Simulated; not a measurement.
# NaSe, ωPBEh: a self-consistent calculation at fixed positions

Program: an electronic-structure code (development build), plane waves with its own PAW datasets. The cell is a known structure type with other elements put in, then strained and with its atoms displaced. It was generated, and needn't be a real material.

## Input

Lengths are in Å, energies in eV and positions fractional. Keys for the starting density, mixing and convergence are left out.

```yaml
crystal:
  lattice:
    - [0.022592, 2.737117, 2.623709]
    - [2.865594, 0.052547, 2.593753]
    - [2.946243, 2.78781, -0.028101]
  atoms:
    - { symbol: Na, position: [0.989557, 0.99091, 0.013991] }
    - { symbol: Se, position: [0.242338, 0.241772, 0.260856] }
kpoints:
  mp_grid: { grid: [4, 4, 3], shift: [0, 0, 0] }
magnetization:
  spin_polarized: false
scf:
  occupations: { method: fermi_dirac, width: 0.1184 }
hamiltonian:
  pseudopotentials: { kind: paw }
  xc: wpbeh
basis:
  ecutwfc: 420
```

## Result

The hybrid ran on the mesh above. Its free energy and density were then corrected to a 6×6×6 mesh, by adding the change that a PBE run showed between the two meshes.

- Free energy: -6956.0363 eV per cell, -3478.0182 eV per atom (its zero depends on the PAW datasets)
- Valence electrons: 25
- k-points at the start of the run: 26
- Spin: not polarised

Electrons near each atom are the smooth valence density's integral over a sphere (radii in Å: Na 1.40, Se 1.40). The spheres may overlap, only waves up to 11 Å⁻¹ are summed, and the values aren't ionic charges.

| Atom | Electrons |
|---|---|
| Na 1 | 8.95 |
| Se 2 | 15.01 |

Long-wave Fourier components of the smooth valence density, as its integral over the cell times exp(-iG·r), in electrons:

| h k l | d, Å | Re | Im |
|---|---|---|---|
| 0 0 1 | 3.227 | 6.03 | -12.0 |
| 1 1 1 | 3.184 | 6.43 | 11.6 |
| 1 0 0 | 3.154 | 7.29 | -10.8 |
| 0 1 0 | 3.109 | 7.29 | -10.8 |
| 0 1 1 | 2.893 | -4.01 | -0.03 |
| 1 0 1 | 2.735 | -3.81 | 0.06 |
| 1 1 0 | 2.622 | -3.63 | -0.21 |
| 1 1 2 | 2.025 | 13.2 | -0.57 |
| 1 0 -1 | 1.964 | 12.7 | 1.68 |
| 1 -1 0 | 1.952 | 12.8 | 0.02 |
| 1 2 1 | 1.923 | 12.6 | 1.09 |
| 2 1 1 | 1.894 | 12.5 | 1.10 |
| 0 1 -1 | 1.892 | 12.4 | 1.61 |
| 0 1 2 | 1.747 | 5.27 | 6.06 |

This state isn't known to be the ground state.
